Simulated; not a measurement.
# Nd6Os2, r2SCAN: a self-consistent calculation at fixed positions

Program: an electronic-structure code (development build), plane waves with its own PAW datasets. The cell is a known structure type with other elements put in, at an estimated volume. It was generated, and needn't be a real material.

## Input

Lengths are in Å, energies in eV and positions fractional. Keys for the starting density, mixing and convergence are left out.

```yaml
crystal:
  lattice:
    - [3.717816, 0.0, 0.0]
    - [1.858908, -5.871475, 0.0]
    - [0.0, 0.0, -9.864249]
  atoms:
    - { symbol: Nd, position: [0.0778, 0.8444, 0.75] }
    - { symbol: Nd, position: [0.9222, 0.1556, 0.25] }
    - { symbol: Nd, position: [0.3678, 0.2644, 0.9467] }
    - { symbol: Nd, position: [0.6322, 0.7356, 0.4467] }
    - { symbol: Nd, position: [0.6322, 0.7356, 0.0533] }
    - { symbol: Nd, position: [0.3678, 0.2644, 0.5533] }
    - { symbol: Os, position: [0.778, 0.444, 0.75] }
    - { symbol: Os, position: [0.222, 0.556, 0.25] }
kpoints:
  mp_grid: { grid: [5, 3, 2], shift: [0.0, 0.5, 0.5] }
magnetization:
  spin_polarized: false
scf:
  occupations: { method: fermi_dirac }
hamiltonian:
  pseudopotentials: { kind: paw }
  xc: r2scan
basis:
  ecutwfc: 500
```

## Result

- Free energy: -66850.7613 eV per cell, -8356.3452 eV per atom (its zero depends on the PAW datasets)
- Energy extrapolated to zero smearing: -66849.8516 eV per cell
- Valence electrons: 116
- k-points at the start of the run: 15 (the crystal's symmetry wasn't imposed)
- Spin: not polarised

Electrons near each atom are the smooth valence density's integral over a sphere (radii in Å: Nd 1.40, Os 1.40). The spheres may overlap, only waves up to 11 Å⁻¹ are summed, and the values aren't ionic charges.

| Atom | Electrons |
|---|---|
| Nd 1 | 11.59 |
| Nd 2 | 11.59 |
| Nd 3 | 11.66 |
| Nd 4 | 11.66 |
| Nd 5 | 11.66 |
| Nd 6 | 11.66 |
| Os 7 | 14.85 |
| Os 8 | 14.85 |

Long-wave Fourier components of the smooth valence density, as the integral over the cell of the density times exp(-iG·r), in electrons:

| h k l | d, Å | Re | Im |
|---|---|---|---|
| 0 1 0 | 5.872 | -17.5 | 0.00 |
| 0 1 1 | 5.045 | 5.45 | 0.00 |
| 0 1 -1 | 5.045 | -5.45 | 0.00 |
| 0 0 2 | 4.932 | -14.4 | 0.00 |
| 0 1 2 | 3.776 | 9.33 | 0.00 |
| 0 1 -2 | 3.776 | 9.32 | 0.00 |
| 1 0 0 | 3.544 | -3.60 | -0.02 |
| 1 1 0 | 3.544 | -3.60 | -0.02 |
| 1 0 1 | 3.336 | -5.84 | 0.00 |
| 1 0 -1 | 3.336 | 5.84 | 0.01 |
| 1 1 1 | 3.336 | 5.84 | 0.01 |
| 1 1 -1 | 3.336 | -5.84 | 0.00 |
| 0 2 0 | 2.936 | -16.1 | 0.00 |
| 1 0 2 | 2.878 | -26.9 | 0.00 |

This state isn't known to be the ground state. Spin polarisation was switched off, and a magnetic state may lie much lower.
